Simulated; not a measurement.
# In2Ge4Ce4, a composed functional +U: a self-consistent calculation at fixed positions

Program: an electronic-structure code (development build), plane waves with its own PAW datasets. The cell is disordered. It was generated, and needn't be a real material.

## Input

Lengths are in Å, energies in eV and positions fractional. Keys for the starting density, mixing and convergence are left out.

```yaml
crystal:
  lattice:
    - [7.018865, -0.282837, 1.209256]
    - [-0.342227, 5.989357, 0.190469]
    - [1.204305, -0.186338, 6.323288]
  atoms:
    - { symbol: In, position: [0.985333, 0.608521, 0.440317] }
    - { symbol: In, position: [0.361373, 0.500349, 0.331] }
    - { symbol: Ge, position: [0.221736, 0.632466, 0.729403] }
    - { symbol: Ge, position: [0.718068, 0.700981, 0.222277] }
    - { symbol: Ge, position: [0.093128, 0.233381, 0.61176] }
    - { symbol: Ge, position: [0.422691, 0.104767, 0.425432] }
    - { symbol: Ce, position: [0.605926, 0.479245, 0.847568] }
    - { symbol: Ce, position: [0.949407, 0.27502, 0.091941] }
    - { symbol: Ce, position: [0.304352, 0.908201, 0.069648] }
    - { symbol: Ce, position: [0.727229, 0.991457, 0.593602] }
kpoints:
  mp_grid: { grid: [3, 3, 3], shift: [0.5, 0.0, 0.0] }
magnetization:
  spin_polarized: false
scf:
  occupations: { method: fermi_dirac }
hamiltonian:
  pseudopotentials: { kind: paw }
  xc: { exchange: r2scan, correlation: pbe }
  hubbard:
    projectors: all-electron-ortho-atomic
    sites: [{ species: Ce, l: f, u_eff: 5.17 }]
basis:
  ecutwfc: 500
```

## Result

- Free energy: -54779.0206 eV per cell, -5477.9021 eV per atom (its zero depends on the PAW datasets)
- Energy extrapolated to zero smearing: -54778.7662 eV per cell
- Valence electrons: 130
- k-points at the start of the run: 14
- Spin: not polarised

Electrons near each atom are the smooth valence density's integral over a sphere (radii in Å: In 1.40, Ge 1.40, Ce 1.40). The spheres may overlap, only waves up to 11 Å⁻¹ are summed, and the values aren't ionic charges.

| Atom | Electrons |
|---|---|
| In 1 | 11.73 |
| In 2 | 11.93 |
| Ge 3 | 12.98 |
| Ge 4 | 12.96 |
| Ge 5 | 13.18 |
| Ge 6 | 13.07 |
| Ce 7 | 9.36 |
| Ce 8 | 9.33 |
| Ce 9 | 9.37 |
| Ce 10 | 9.40 |

Eigenvalues of the Hubbard occupation matrices (for one spin):

- Ce 7 4f: 0.00 0.00 0.00 0.01 0.01 0.01 0.43
- Ce 8 4f: 0.00 0.00 0.00 0.01 0.01 0.01 0.46
- Ce 9 4f: 0.00 0.00 0.00 0.01 0.01 0.01 0.43
- Ce 10 4f: 0.00 0.01 0.01 0.01 0.01 0.01 0.36

Long-wave Fourier components of the smooth valence density, as its integral over the cell times exp(-iG·r), in electrons:

| h k l | d, Å | Re | Im |
|---|---|---|---|
| 1 0 0 | 6.643 | 0.04 | -11.4 |
| 0 0 1 | 6.026 | -22.4 | -7.60 |
| 0 1 0 | 5.976 | -14.4 | 3.54 |
| 1 0 1 | 5.540 | 3.62 | 16.6 |
| 1 -1 0 | 4.665 | -1.37 | 8.39 |
| 0 1 1 | 4.297 | 4.55 | 6.82 |
| 1 1 0 | 4.250 | -13.9 | -2.43 |
| 0 1 -1 | 4.191 | -9.68 | 6.94 |
| 1 -1 1 | 4.178 | -10.9 | -11.9 |
| 1 1 1 | 3.956 | 16.1 | -4.80 |
| 1 0 -1 | 3.840 | -12.6 | -1.00 |
| 2 0 1 | 3.472 | 15.5 | -6.51 |
| 1 -1 -1 | 3.338 | 12.4 | 7.38 |
| 2 0 0 | 3.321 | -6.11 | 0.95 |

This state isn't known to be the ground state.
